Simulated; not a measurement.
# Te8Os4, r2SCAN: a self-consistent calculation at fixed positions

Program: an electronic-structure code (development build), plane waves with its own PAW datasets. The cell is strained, with displaced atoms. It was generated, and needn't be a real material.

## Input

Lengths are in Å, energies in eV and positions fractional. Keys for the starting density, mixing and convergence are left out.

```yaml
crystal:
  lattice:
    - [6.46399, -0.001296, 0.001393]
    - [-0.001296, 6.468708, 0.000698]
    - [0.001393, 0.000698, 6.467969]
  atoms:
    - { symbol: Te, position: [0.379424, 0.383754, 0.369925] }
    - { symbol: Te, position: [0.130366, 0.630381, 0.869853] }
    - { symbol: Te, position: [0.872954, 0.125372, 0.619623] }
    - { symbol: Te, position: [0.640187, 0.861012, 0.108614] }
    - { symbol: Te, position: [0.608399, 0.645562, 0.617577] }
    - { symbol: Te, position: [0.879254, 0.374133, 0.127364] }
    - { symbol: Te, position: [0.125475, 0.876347, 0.383858] }
    - { symbol: Te, position: [0.379612, 0.120564, 0.870446] }
    - { symbol: Os, position: [0.008282, 0.002224, 0.989646] }
    - { symbol: Os, position: [0.500623, 0.998198, 0.492957] }
    - { symbol: Os, position: [0.502205, 0.495069, 0.007445] }
    - { symbol: Os, position: [0.995453, 0.502512, 0.498865] }
kpoints:
  mp_grid: { grid: [3, 3, 3], shift: [0.5, 0.0, 0.0] }
magnetization:
  spin_polarized: false
scf:
  occupations: { method: cold, width: 0.2128 }
  lower_state_search: "off"
hamiltonian:
  pseudopotentials: { kind: paw }
  xc: r2scan
basis:
  ecutwfc: 500
```

## Result

- Free energy: -101550.1050 eV per cell, -8462.5088 eV per atom (its zero depends on the PAW datasets)
- Energy extrapolated to zero smearing: -101550.1050 eV per cell
- Valence electrons: 192
- k-points at the start of the run: 14
- Spin: not polarised

Electrons near each atom are the smooth valence density's integral over a sphere (radii in Å: Te 1.40, Os 1.40). The spheres may overlap, only waves up to 11 Å⁻¹ are summed, and the values aren't ionic charges.

| Atom | Electrons |
|---|---|
| Te 1 | 14.24 |
| Te 2 | 14.22 |
| Te 3 | 14.24 |
| Te 4 | 14.22 |
| Te 5 | 14.26 |
| Te 6 | 14.22 |
| Te 7 | 14.23 |
| Te 8 | 14.22 |
| Os 9 | 14.96 |
| Os 10 | 15.01 |
| Os 11 | 14.99 |
| Os 12 | 14.92 |

Long-wave Fourier components of the smooth valence density, as its integral over the cell times exp(-iG·r), in electrons:

| h k l | d, Å | Re | Im |
|---|---|---|---|
| 0 1 0 | 6.469 | 0.64 | 2.75 |
| 0 0 1 | 6.468 | -0.80 | 0.47 |
| 1 0 0 | 6.464 | -0.79 | -0.20 |
| 0 1 1 | 4.574 | -2.13 | 3.24 |
| 1 -1 0 | 4.573 | 1.07 | 1.97 |
| 0 1 -1 | 4.573 | 1.02 | -5.22 |
| 1 0 1 | 4.573 | 1.74 | 0.75 |
| 1 1 0 | 4.572 | 1.23 | -0.84 |
| 1 0 -1 | 4.571 | -1.43 | 0.34 |
| 1 -1 1 | 3.734 | 13.4 | -3.48 |
| 1 1 1 | 3.734 | 11.1 | -0.01 |
| 1 -1 -1 | 3.734 | 15.9 | 0.63 |
| 1 1 -1 | 3.732 | 12.3 | 0.53 |
| 0 2 0 | 3.234 | 36.2 | 0.43 |

This state isn't known to be the ground state.
